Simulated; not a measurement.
# Ni4WO3Sn2K2, PBE: a self-consistent calculation at fixed positions

Program: an electronic-structure code (development build), plane waves with its own PAW datasets. The cell is a stack of two films. It was generated, and needn't be a real material.

## Input

Lengths are in Å, energies in eV and positions fractional. Keys for the starting density, mixing and convergence are left out.

```yaml
crystal:
  lattice:
    - [5.926891, 0.001154, 0.002015]
    - [-2.936477, 5.675293, -0.000812]
    - [0.002444, 0.000236, 7.177032]
  atoms:
    - { symbol: Ni, position: [0.539269, 0.794895, 0.109177] }
    - { symbol: Ni, position: [0.430987, 0.384397, 0.236964] }
    - { symbol: Ni, position: [0.63641, 0.165425, 0.030694] }
    - { symbol: Ni, position: [0.982782, 0.111973, 0.176321] }
    - { symbol: W, position: [0.092603, 0.4811, 0.084406] }
    - { symbol: O, position: [0.416877, 0.307903, 0.520246] }
    - { symbol: O, position: [0.396733, 0.808274, 0.528768] }
    - { symbol: O, position: [0.240181, 0.476439, 0.837491] }
    - { symbol: Sn, position: [0.554202, 0.647443, 0.667519] }
    - { symbol: Sn, position: [0.273368, 0.005336, 0.371765] }
    - { symbol: K, position: [0.900311, 0.30993, 0.515524] }
    - { symbol: K, position: [0.239344, 0.953832, 0.834034] }
kpoints:
  mp_grid: { grid: [4, 3, 3], shift: [0.5, 0.0, 0.5] }
magnetization:
  spin_polarized: false
scf:
  occupations: { method: fermi_dirac, width: 0.0475 }
  lower_state_search: "off"
hamiltonian:
  pseudopotentials: { kind: paw }
  xc: pbe
basis:
  ecutwfc: 420
```

## Result

- Free energy: -50562.9583 eV per cell, -4213.5799 eV per atom (its zero depends on the PAW datasets)
- Energy extrapolated to zero smearing: -50562.9248 eV per cell
- Valence electrons: 150
- k-points at the start of the run: 18
- Spin: not polarised

Electrons near each atom are the smooth valence density's integral over a sphere (radii in Å: Ni 1.38, W 1.40, O 0.95, Sn 1.40, K 1.40). The spheres may overlap, only waves up to 11 Å⁻¹ are summed, and the values aren't ionic charges.

| Atom | Electrons |
|---|---|
| Ni 1 | 17.55 |
| Ni 2 | 17.67 |
| Ni 3 | 17.56 |
| Ni 4 | 17.86 |
| W 5 | 12.42 |
| O 6 | 5.66 |
| O 7 | 5.70 |
| O 8 | 5.64 |
| Sn 9 | 12.41 |
| Sn 10 | 12.52 |
| K 11 | 7.87 |
| K 12 | 7.95 |

Long-wave Fourier components of the smooth valence density, as its integral over the cell times exp(-iG·r), in electrons:

| h k l | d, Å | Re | Im |
|---|---|---|---|
| 0 0 1 | 7.177 | 22.6 | -36.5 |
| 0 1 0 | 5.676 | 5.43 | -18.0 |
| 1 0 0 | 5.264 | -30.8 | -16.7 |
| 1 -1 0 | 5.243 | 2.49 | 24.4 |
| 0 1 1 | 4.452 | -15.7 | -15.9 |
| 0 1 -1 | 4.452 | 27.0 | 5.14 |
| 1 0 1 | 4.246 | -2.20 | 11.4 |
| 1 0 -1 | 4.244 | 3.74 | 11.2 |
| 1 -1 1 | 4.235 | -7.50 | 9.57 |
| 1 -1 -1 | 4.233 | -20.4 | 30.9 |
| 0 0 2 | 3.588 | 2.23 | -35.2 |
| 1 1 0 | 3.196 | 11.4 | -12.6 |
| 1 -2 0 | 3.182 | 3.41 | -10.7 |
| 0 1 2 | 3.033 | 10.9 | 3.33 |

This state isn't known to be the ground state.
